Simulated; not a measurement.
# Cd2Pr2Cs2Se6, r2SCAN: a self-consistent calculation at fixed positions

Program: an electronic-structure code (development build), plane waves with its own PAW datasets. The cell is a known structure type with other elements put in, at an estimated volume. It was generated, and needn't be a real material.

## Input

Lengths are in Å, energies in eV and positions fractional. Keys for the starting density, mixing and convergence are left out.

```yaml
crystal:
  lattice:
    - [4.329604, 0.0, 0.0]
    - [2.164802, -7.853881, 0.0]
    - [0.0, 0.0, -11.220785]
  atoms:
    - { symbol: Cd, position: [0.45597, 0.08806, 0.75] }
    - { symbol: Cd, position: [0.54403, 0.91194, 0.25] }
    - { symbol: Pr, position: [0.0, 0.0, 0.0] }
    - { symbol: Pr, position: [0.0, 0.0, 0.5] }
    - { symbol: Cs, position: [0.74318, 0.51364, 0.75] }
    - { symbol: Cs, position: [0.25682, 0.48636, 0.25] }
    - { symbol: Se, position: [0.37525, 0.2495, 0.95087] }
    - { symbol: Se, position: [0.62475, 0.7505, 0.45087] }
    - { symbol: Se, position: [0.62475, 0.7505, 0.04913] }
    - { symbol: Se, position: [0.37525, 0.2495, 0.54913] }
    - { symbol: Se, position: [0.0619, 0.8762, 0.75] }
    - { symbol: Se, position: [0.9381, 0.1238, 0.25] }
kpoints:
  mp_grid: { grid: [4, 3, 2], shift: [0.0, 0.0, 0.5] }
magnetization:
  spin_polarized: false
scf:
  occupations: { method: gaussian, width: 0.0769 }
  lower_state_search: standard
hamiltonian:
  pseudopotentials: { kind: paw }
  xc: r2scan
basis:
  ecutwfc: 500
```

## Result

- Free energy: -74690.3878 eV per cell, -6224.1990 eV per atom (its zero depends on the PAW datasets)
- Energy extrapolated to zero smearing: -74690.3495 eV per cell
- Valence electrons: 180
- k-points at the start of the run: 7
- Spin: not polarised

Electrons near each atom are the smooth valence density's integral over a sphere (radii in Å: Cd 1.40, Pr 1.40, Cs 1.40, Se 1.40). The spheres may overlap, only waves up to 11 Å⁻¹ are summed, and the values aren't ionic charges.

| Atom | Electrons |
|---|---|
| Cd 1 | 18.81 |
| Cd 2 | 18.81 |
| Pr 3 | 10.35 |
| Pr 4 | 10.35 |
| Cs 5 | 6.70 |
| Cs 6 | 6.70 |
| Se 7 | 15.11 |
| Se 8 | 15.11 |
| Se 9 | 15.11 |
| Se 10 | 15.11 |
| Se 11 | 15.13 |
| Se 12 | 15.13 |

Long-wave Fourier components of the smooth valence density, as its integral over the cell times exp(-iG·r), in electrons:

| h k l | d, Å | Re | Im |
|---|---|---|---|
| 0 1 0 | 7.854 | 60.8 | 0.00 |
| 0 1 1 | 6.434 | 15.1 | 0.00 |
| 0 1 -1 | 6.434 | -15.1 | 0.00 |
| 0 0 2 | 5.610 | -9.87 | 0.00 |
| 0 1 2 | 4.565 | -19.3 | 0.00 |
| 0 1 -2 | 4.565 | -19.3 | 0.00 |
| 1 0 0 | 4.174 | -28.0 | 0.00 |
| 1 1 0 | 4.174 | -28.0 | 0.00 |
| 0 2 0 | 3.927 | -12.3 | 0.00 |
| 1 0 1 | 3.912 | 19.9 | 0.00 |
| 1 0 -1 | 3.912 | -19.9 | 0.00 |
| 1 1 1 | 3.912 | -19.9 | 0.00 |
| 1 1 -1 | 3.912 | 19.9 | 0.00 |
| 0 2 1 | 3.707 | 3.89 | 0.00 |

This state isn't known to be the ground state.
